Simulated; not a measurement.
# Na4Lu2Ge2O8, a composed functional: a self-consistent calculation at fixed positions

Program: an electronic-structure code (development build), plane waves with its own PAW datasets. The cell is a known structure type with other elements put in, at an estimated volume. It was generated, and needn't be a real material.

## Input

Lengths are in Å, energies in eV and positions fractional. Keys for the starting density, mixing and convergence are left out.

```yaml
crystal:
  lattice:
    - [7.453261, 0.0, 0.0]
    - [0.0, 5.779656, 0.0]
    - [-0.009657, 0.0, 5.530164]
  atoms:
    - { symbol: Na, position: [0.746, 0.695, 0.997] }
    - { symbol: Na, position: [0.246, 0.305, 0.497] }
    - { symbol: Na, position: [0.505, 0.177, 0.997] }
    - { symbol: Na, position: [0.005, 0.823, 0.497] }
    - { symbol: Lu, position: [0.003, 0.192, 0.999] }
    - { symbol: Lu, position: [0.503, 0.808, 0.499] }
    - { symbol: Ge, position: [0.245, 0.688, 0.0] }
    - { symbol: Ge, position: [0.745, 0.312, 0.5] }
    - { symbol: O, position: [0.724, 0.601, 0.435] }
    - { symbol: O, position: [0.224, 0.399, 0.935] }
    - { symbol: O, position: [0.556, 0.154, 0.437] }
    - { symbol: O, position: [0.056, 0.846, 0.937] }
    - { symbol: O, position: [0.935, 0.221, 0.359] }
    - { symbol: O, position: [0.435, 0.779, 0.859] }
    - { symbol: O, position: [0.286, 0.689, 0.302] }
    - { symbol: O, position: [0.786, 0.311, 0.802] }
kpoints:
  mp_grid: { grid: [3, 3, 3], shift: [0.0, 0.0, 0.0] }
magnetization:
  spin_polarized: false
scf:
  occupations: { method: fermi_dirac }
  lower_state_search: "off"
hamiltonian:
  pseudopotentials: { kind: paw }
  xc:
    exchange: { pbe: { weight: 1.0, kappa: 0.563, mu: 0.1282 } }
    correlation: pbesol
basis:
  ecutwfc: 420
```

## Result

- Free energy: -48137.3392 eV per cell, -3008.5837 eV per atom (its zero depends on the PAW datasets)
- Energy extrapolated to zero smearing: -48137.3040 eV per cell
- Valence electrons: 162
- k-points at the start of the run: 10
- Spin: not polarised

Electrons near each atom are the smooth valence density's integral over a sphere (radii in Å: Na 1.40, Lu 1.40, Ge 1.40, O 0.95). The spheres may overlap, only waves up to 11 Å⁻¹ are summed, and the values aren't ionic charges.

| Atom | Electrons |
|---|---|
| Na 1 | 8.33 |
| Na 2 | 8.33 |
| Na 3 | 8.32 |
| Na 4 | 8.32 |
| Lu 5 | 23.41 |
| Lu 6 | 23.41 |
| Ge 7 | 15.66 |
| Ge 8 | 15.66 |
| O 9 | 5.80 |
| O 10 | 5.80 |
| O 11 | 5.80 |
| O 12 | 5.80 |
| O 13 | 5.81 |
| O 14 | 5.81 |
| O 15 | 5.82 |
| O 16 | 5.82 |

Long-wave Fourier components of the smooth valence density, as its integral over the cell times exp(-iG·r), in electrons:

| h k l | d, Å | Re | Im |
|---|---|---|---|
| 0 1 0 | 5.780 | 3.28 | 0.00 |
| 1 1 0 | 4.567 | 17.1 | -29.3 |
| 1 -1 0 | 4.567 | -17.1 | 29.3 |
| 1 0 -1 | 4.445 | 32.8 | -19.4 |
| 1 0 1 | 4.438 | 30.2 | -20.9 |
| 0 1 1 | 3.996 | 0.60 | -10.5 |
| 0 1 -1 | 3.996 | -0.60 | -10.5 |
| 2 0 0 | 3.727 | 13.2 | -2.35 |
| 1 1 -1 | 3.523 | 7.59 | 7.41 |
| 1 -1 -1 | 3.523 | 7.59 | 7.41 |
| 1 1 1 | 3.520 | 11.0 | 6.19 |
| 1 -1 1 | 3.520 | 11.0 | 6.19 |
| 2 1 0 | 3.132 | 46.0 | -1.45 |
| 2 -1 0 | 3.132 | 46.0 | -1.45 |

This state isn't known to be the ground state.
